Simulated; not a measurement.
# Ga4Ba, r2SCAN: a self-consistent calculation at fixed positions

Program: an electronic-structure code (development build), plane waves with its own PAW datasets. The cell is strained, with displaced atoms. It was generated, and needn't be a real material.

## Input

Lengths are in Å, energies in eV and positions fractional. Keys for the starting density, mixing and convergence are left out.

```yaml
crystal:
  lattice:
    - [0.063616, 4.700776, 0.007493]
    - [4.851232, 0.063616, 0.023766]
    - [2.429254, 2.373315, -5.475778]
  atoms:
    - { symbol: Ga, position: [0.760263, 0.2414, 0.543871] }
    - { symbol: Ga, position: [0.334307, 0.7229, 0.469855] }
    - { symbol: Ga, position: [0.412824, 0.408306, 0.204471] }
    - { symbol: Ga, position: [0.595042, 0.669749, 0.797064] }
    - { symbol: Ba, position: [0.975845, 0.025287, 0.956402] }
kpoints:
  mp_grid: { grid: [4, 4, 4], shift: [0.0, 0.5, 0.5] }
magnetization:
  spin_polarized: false
scf:
  occupations: { method: fermi_dirac }
  lower_state_search: "off"
hamiltonian:
  pseudopotentials: { kind: paw }
  xc: r2scan
basis:
  ecutwfc: 500
```

## Result

- Free energy: -21126.6415 eV per cell, -4225.3283 eV per atom (its zero depends on the PAW datasets)
- Energy extrapolated to zero smearing: -21126.6164 eV per cell
- Valence electrons: 62
- k-points at the start of the run: 32
- Spin: not polarised

Electrons near each atom are the smooth valence density's integral over a sphere (radii in Å: Ga 1.40, Ba 1.40). The spheres may overlap, only waves up to 11 Å⁻¹ are summed, and the values aren't ionic charges.

| Atom | Electrons |
|---|---|
| Ga 1 | 11.87 |
| Ga 2 | 11.83 |
| Ga 3 | 12.07 |
| Ga 4 | 12.15 |
| Ba 5 | 7.38 |

Long-wave Fourier components of the smooth valence density, as the integral over the cell of the density times exp(-iG·r), in electrons:

| h k l | d, Å | Re | Im |
|---|---|---|---|
| 0 0 1 | 5.491 | -9.03 | 2.81 |
| 0 1 0 | 4.453 | -9.84 | 2.52 |
| 0 1 1 | 4.420 | -6.91 | 5.88 |
| 1 0 0 | 4.325 | -17.2 | 2.75 |
| 1 0 1 | 4.316 | -11.2 | 2.84 |
| 1 1 1 | 3.421 | 3.70 | 0.27 |
| 1 -1 0 | 3.331 | 5.06 | 12.6 |
| 0 1 -1 | 2.936 | 8.73 | -4.00 |
| 1 1 0 | 2.916 | 23.5 | -4.13 |
| 0 1 2 | 2.908 | -3.06 | 0.21 |
| 1 0 -1 | 2.892 | 15.8 | -2.50 |
| 1 1 2 | 2.892 | 25.8 | -4.92 |
| 1 0 2 | 2.884 | 13.4 | 0.23 |
| 1 -1 1 | 2.854 | 19.1 | -5.84 |

This state isn't known to be the ground state.
